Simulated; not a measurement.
# Bi4Pt6S4, PBE: a self-consistent calculation at fixed positions

Program: an electronic-structure code (development build), plane waves with its own PAW datasets. The cell matches entry 7128637 of the Crystallography Open Database, at 0.988 times its volume per atom.

## Input

Lengths are in Å, energies in eV and positions fractional. Keys for the starting density, mixing and convergence are left out.

```yaml
crystal:
  lattice:
    - [-4.189169, 4.189169, 4.189169]
    - [4.189169, -4.189169, 4.189169]
    - [4.189169, 4.189169, -4.189169]
  atoms:
    - { symbol: Bi, position: [0.5, 0.0, 0.4864] }
    - { symbol: Bi, position: [0.0136, 0.0136, 0.0136] }
    - { symbol: Bi, position: [0.0, 0.4864, 0.5] }
    - { symbol: Bi, position: [0.4864, 0.5, 0.0] }
    - { symbol: Pt, position: [0.25, 0.5367, 0.2867] }
    - { symbol: Pt, position: [0.75, 0.9633, 0.2133] }
    - { symbol: Pt, position: [0.2867, 0.25, 0.5367] }
    - { symbol: Pt, position: [0.2133, 0.75, 0.9633] }
    - { symbol: Pt, position: [0.5367, 0.2867, 0.25] }
    - { symbol: Pt, position: [0.9633, 0.2133, 0.75] }
    - { symbol: S, position: [0.9484, 0.5, 0.0] }
    - { symbol: S, position: [0.0, 0.9484, 0.5] }
    - { symbol: S, position: [0.5516, 0.5516, 0.5516] }
    - { symbol: S, position: [0.5, 0.0, 0.9484] }
kpoints:
  mp_grid: { grid: [3, 3, 3], shift: [0.5, 0.5, 0.5] }
magnetization:
  spin_polarized: false
scf:
  occupations: { method: fermi_dirac }
  lower_state_search: "off"
hamiltonian:
  pseudopotentials: { kind: paw }
  xc: pbe
basis:
  ecutwfc: 420
```

## Result

- Free energy: -128336.9951 eV per cell, -9166.9282 eV per atom (its zero depends on the PAW datasets)
- Energy extrapolated to zero smearing: -128336.9358 eV per cell
- Valence electrons: 192
- k-points at the start of the run: 4
- Spin: not polarised

Electrons near each atom are the smooth valence density's integral over a sphere (radii in Å: Bi 1.40, Pt 1.40, S 1.32). The spheres may overlap, only waves up to 11 Å⁻¹ are summed, and the values aren't ionic charges.

| Atom | Electrons |
|---|---|
| Bi 1 | 12.80 |
| Bi 2 | 12.80 |
| Bi 3 | 12.80 |
| Bi 4 | 12.80 |
| Pt 5 | 17.17 |
| Pt 6 | 17.17 |
| Pt 7 | 17.17 |
| Pt 8 | 17.17 |
| Pt 9 | 17.17 |
| Pt 10 | 17.17 |
| S 11 | 5.58 |
| S 12 | 5.58 |
| S 13 | 5.58 |
| S 14 | 5.58 |

Long-wave Fourier components of the smooth valence density, as its integral over the cell times exp(-iG·r), in electrons:

| h k l | d, Å | Re | Im |
|---|---|---|---|
| 0 0 1 | 5.924 | 0.00 | -22.3 |
| 0 1 0 | 5.924 | 0.00 | -22.3 |
| 0 1 -1 | 5.924 | 0.00 | 22.3 |
| 1 0 0 | 5.924 | 0.00 | -22.3 |
| 1 0 -1 | 5.924 | 0.00 | -22.3 |
| 1 -1 0 | 5.924 | 0.00 | 22.3 |
| 1 1 -1 | 4.189 | 2.17 | 0.00 |
| 1 -1 1 | 4.189 | 2.17 | 0.00 |
| 1 -1 -1 | 4.189 | 2.17 | 0.00 |
| 0 1 1 | 3.420 | 10.1 | 25.7 |
| 0 1 -2 | 3.420 | 10.1 | 25.7 |
| 1 0 1 | 3.420 | 10.1 | 25.7 |
| 1 0 -2 | 3.420 | -10.1 | -25.7 |
| 1 -2 0 | 3.420 | 10.1 | 25.7 |

This state isn't known to be the ground state.
